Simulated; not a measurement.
# Si8B6, PBE: a self-consistent calculation at fixed positions

Program: an electronic-structure code (development build), plane waves with its own PAW datasets. The cell is a known structure type with other elements put in, at an estimated volume. It was generated, and needn't be a real material.

## Input

Lengths are in Å, energies in eV and positions fractional. Keys for the starting density, mixing and convergence are left out.

```yaml
crystal:
  lattice:
    - [-3.446264, 3.446264, 3.446264]
    - [3.446264, -3.446264, 3.446264]
    - [3.446264, 3.446264, -3.446264]
  atoms:
    - { symbol: Si, position: [0.166, 0.166, 0.166] }
    - { symbol: Si, position: [0.834, 0.5, 0.0] }
    - { symbol: Si, position: [0.5, 0.0, 0.334] }
    - { symbol: Si, position: [0.0, 0.834, 0.5] }
    - { symbol: Si, position: [0.334, 0.5, 0.0] }
    - { symbol: Si, position: [0.666, 0.666, 0.666] }
    - { symbol: Si, position: [0.0, 0.334, 0.5] }
    - { symbol: Si, position: [0.5, 0.0, 0.834] }
    - { symbol: B, position: [0.25, 0.625, 0.375] }
    - { symbol: B, position: [0.375, 0.25, 0.625] }
    - { symbol: B, position: [0.75, 0.875, 0.125] }
    - { symbol: B, position: [0.125, 0.75, 0.875] }
    - { symbol: B, position: [0.625, 0.375, 0.25] }
    - { symbol: B, position: [0.875, 0.125, 0.75] }
kpoints:
  mp_grid: { grid: [4, 4, 4], shift: [0.5, 0.5, 0.5] }
magnetization:
  spin_polarized: false
scf:
  occupations: { method: fermi_dirac }
  lower_state_search: "off"
hamiltonian:
  pseudopotentials: { kind: paw }
  xc: pbe
basis:
  ecutwfc: 420
```

## Result

- Free energy: -6010.4934 eV per cell, -429.3210 eV per atom (its zero depends on the PAW datasets)
- Energy extrapolated to zero smearing: -6010.4091 eV per cell
- Valence electrons: 50
- k-points at the start of the run: 6
- Spin: not polarised

Electrons near each atom are the smooth valence density's integral over a sphere (radii in Å: Si 1.40, B 1.15). The spheres may overlap, only waves up to 11 Å⁻¹ are summed, and the values aren't ionic charges.

| Atom | Electrons |
|---|---|
| Si 1 | 3.47 |
| Si 2 | 3.47 |
| Si 3 | 3.47 |
| Si 4 | 3.47 |
| Si 5 | 3.47 |
| Si 6 | 3.47 |
| Si 7 | 3.47 |
| Si 8 | 3.47 |
| B 9 | 2.70 |
| B 10 | 2.70 |
| B 11 | 2.70 |
| B 12 | 2.70 |
| B 13 | 2.70 |
| B 14 | 2.70 |

Long-wave Fourier components of the smooth valence density, as its integral over the cell times exp(-iG·r), in electrons:

| h k l | d, Å | Re | Im |
|---|---|---|---|
| 0 1 1 | 2.814 | -0.04 | 2.01 |
| 0 1 -2 | 2.814 | -0.04 | 2.01 |
| 0 2 -1 | 2.814 | 0.04 | 2.01 |
| 1 0 1 | 2.814 | -0.04 | 2.01 |
| 1 0 -2 | 2.814 | 0.04 | -2.01 |
| 1 1 0 | 2.814 | -0.04 | 2.01 |
| 1 1 -2 | 2.814 | 0.04 | -2.01 |
| 1 -2 0 | 2.814 | -0.04 | 2.01 |
| 1 -2 1 | 2.814 | 0.04 | -2.01 |
| 2 0 -1 | 2.814 | -0.04 | -2.01 |
| 2 -1 0 | 2.814 | 0.04 | 2.01 |
| 2 -1 -1 | 2.814 | 0.04 | 2.01 |
| 0 0 2 | 2.437 | -0.96 | 0.00 |
| 0 2 0 | 2.437 | -0.96 | 0.00 |

This state isn't known to be the ground state.
